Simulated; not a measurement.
# In2Zr4, PBE: a self-consistent calculation at fixed positions

Program: an electronic-structure code (development build), plane waves with its own PAW datasets. The cell is a known structure type with other elements put in, then strained and with its atoms displaced. It was generated, and needn't be a real material.

## Input

Lengths are in Å, energies in eV and positions fractional. Keys for the starting density, mixing and convergence are left out.

```yaml
crystal:
  lattice:
    - [-0.005912, 0.000335, 5.638882]
    - [3.49079, -3.487703, 2.815587]
    - [3.494579, 3.48558, -2.822882]
  atoms:
    - { symbol: In, position: [0.253157, 0.001046, 0.004946] }
    - { symbol: In, position: [0.735489, 0.00693, 0.982992] }
    - { symbol: Zr, position: [0.654248, 0.499984, 0.810405] }
    - { symbol: Zr, position: [0.148729, 0.193742, 0.491314] }
    - { symbol: Zr, position: [0.330763, 0.516539, 0.19159] }
    - { symbol: Zr, position: [0.844216, 0.80774, 0.491606] }
kpoints:
  mp_grid: { grid: [4, 4, 4], shift: [0.5, 0.0, 0.5] }
magnetization:
  spin_polarized: false
scf:
  occupations: { method: fermi_dirac, width: 0.1108 }
  lower_state_search: "off"
hamiltonian:
  pseudopotentials: { kind: paw }
  xc: pbe
basis:
  ecutwfc: 420
```

## Result

- Free energy: -27931.9421 eV per cell, -4655.3237 eV per atom (its zero depends on the PAW datasets)
- Energy extrapolated to zero smearing: -27931.8093 eV per cell
- Valence electrons: 74
- k-points at the start of the run: 32
- Spin: not polarised

Electrons near each atom are the smooth valence density's integral over a sphere (radii in Å: In 1.40, Zr 1.40). The spheres may overlap, only waves up to 11 Å⁻¹ are summed, and the values aren't ionic charges.

| Atom | Electrons |
|---|---|
| In 1 | 11.87 |
| In 2 | 11.87 |
| Zr 3 | 9.92 |
| Zr 4 | 9.93 |
| Zr 5 | 9.92 |
| Zr 6 | 9.92 |

Long-wave Fourier components of the smooth valence density, as its integral over the cell times exp(-iG·r), in electrons:

| h k l | d, Å | Re | Im |
|---|---|---|---|
| 0 1 0 | 4.937 | 9.15 | 0.39 |
| 0 0 1 | 4.934 | 9.32 | -0.22 |
| 1 0 -1 | 4.392 | 0.66 | 0.85 |
| 1 0 0 | 4.385 | -0.26 | -0.24 |
| 1 1 -1 | 4.385 | 0.75 | -0.38 |
| 1 1 0 | 4.383 | -0.63 | -0.22 |
| 0 1 1 | 3.493 | 7.87 | 0.24 |
| 0 1 -1 | 3.487 | 6.45 | -0.54 |
| 2 1 -1 | 2.819 | 7.21 | 0.25 |
| 1 -1 -1 | 2.735 | -16.7 | -0.43 |
| 1 0 -2 | 2.733 | 17.1 | 0.05 |
| 1 -1 0 | 2.732 | 14.0 | 0.70 |
| 1 1 -2 | 2.730 | -14.6 | 0.36 |
| 1 2 0 | 2.730 | -16.7 | 0.23 |

This state isn't known to be the ground state.
